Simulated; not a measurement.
# ClLuO4Bi2, PBE: a self-consistent calculation at fixed positions

Program: an electronic-structure code (development build), plane waves with its own PAW datasets. The cell matches entry 1526508 of the Crystallography Open Database, at 1.007 times its volume per atom.

## Input

Lengths are in Å, energies in eV and positions fractional. Keys for the starting density, mixing and convergence are left out.

```yaml
crystal:
  lattice:
    - [3.831987, 0.0, 0.0]
    - [0.0, 3.831987, 0.0]
    - [0.0, 0.0, 8.876355]
  atoms:
    - { symbol: Cl, position: [0.0, 0.0, 0.5] }
    - { symbol: Lu, position: [0.0, 0.0, 0.0] }
    - { symbol: O, position: [0.5, 0.0, 0.848] }
    - { symbol: O, position: [0.0, 0.5, 0.848] }
    - { symbol: O, position: [0.5, 0.0, 0.152] }
    - { symbol: O, position: [0.0, 0.5, 0.152] }
    - { symbol: Bi, position: [0.5, 0.5, 0.7193] }
    - { symbol: Bi, position: [0.5, 0.5, 0.2807] }
kpoints:
  mp_grid: { grid: [5, 5, 2], shift: [0.0, 0.0, 0.0] }
magnetization:
  spin_polarized: false
scf:
  occupations: { method: fermi_dirac, width: 0.087 }
  lower_state_search: "off"
hamiltonian:
  pseudopotentials: { kind: paw }
  xc: pbe
basis:
  ecutwfc: 420
```

## Result

- Free energy: -42880.7438 eV per cell, -5360.0930 eV per atom (its zero depends on the PAW datasets)
- Energy extrapolated to zero smearing: -42880.7437 eV per cell
- Valence electrons: 86
- k-points at the start of the run: 12
- Spin: not polarised

Electrons near each atom are the smooth valence density's integral over a sphere (radii in Å: Cl 1.28, Lu 1.40, O 0.95, Bi 1.40). The spheres may overlap, only waves up to 11 Å⁻¹ are summed, and the values aren't ionic charges.

| Atom | Electrons |
|---|---|
| Cl 1 | 6.20 |
| Lu 2 | 22.96 |
| O 3 | 5.71 |
| O 4 | 5.71 |
| O 5 | 5.71 |
| O 6 | 5.71 |
| Bi 7 | 12.75 |
| Bi 8 | 12.75 |

Long-wave Fourier components of the smooth valence density, as its integral over the cell times exp(-iG·r), in electrons:

| h k l | d, Å | Re | Im |
|---|---|---|---|
| 0 0 1 | 8.876 | 25.4 | 0.00 |
| 0 0 2 | 4.438 | -1.23 | 0.00 |
| 0 1 0 | 3.832 | 4.74 | 0.00 |
| 1 0 0 | 3.832 | 4.74 | 0.00 |
| 0 1 1 | 3.518 | 18.0 | 0.00 |
| 0 1 -1 | 3.518 | 18.0 | 0.00 |
| 1 0 1 | 3.518 | 18.0 | 0.00 |
| 1 0 -1 | 3.518 | 18.0 | 0.00 |
| 0 0 3 | 2.959 | 4.83 | 0.00 |
| 0 1 2 | 2.901 | 34.2 | 0.00 |
| 0 1 -2 | 2.901 | 34.2 | 0.00 |
| 1 0 2 | 2.901 | 34.2 | 0.00 |
| 1 0 -2 | 2.901 | 34.2 | 0.00 |
| 1 1 0 | 2.710 | 16.3 | 0.00 |

This state isn't known to be the ground state.
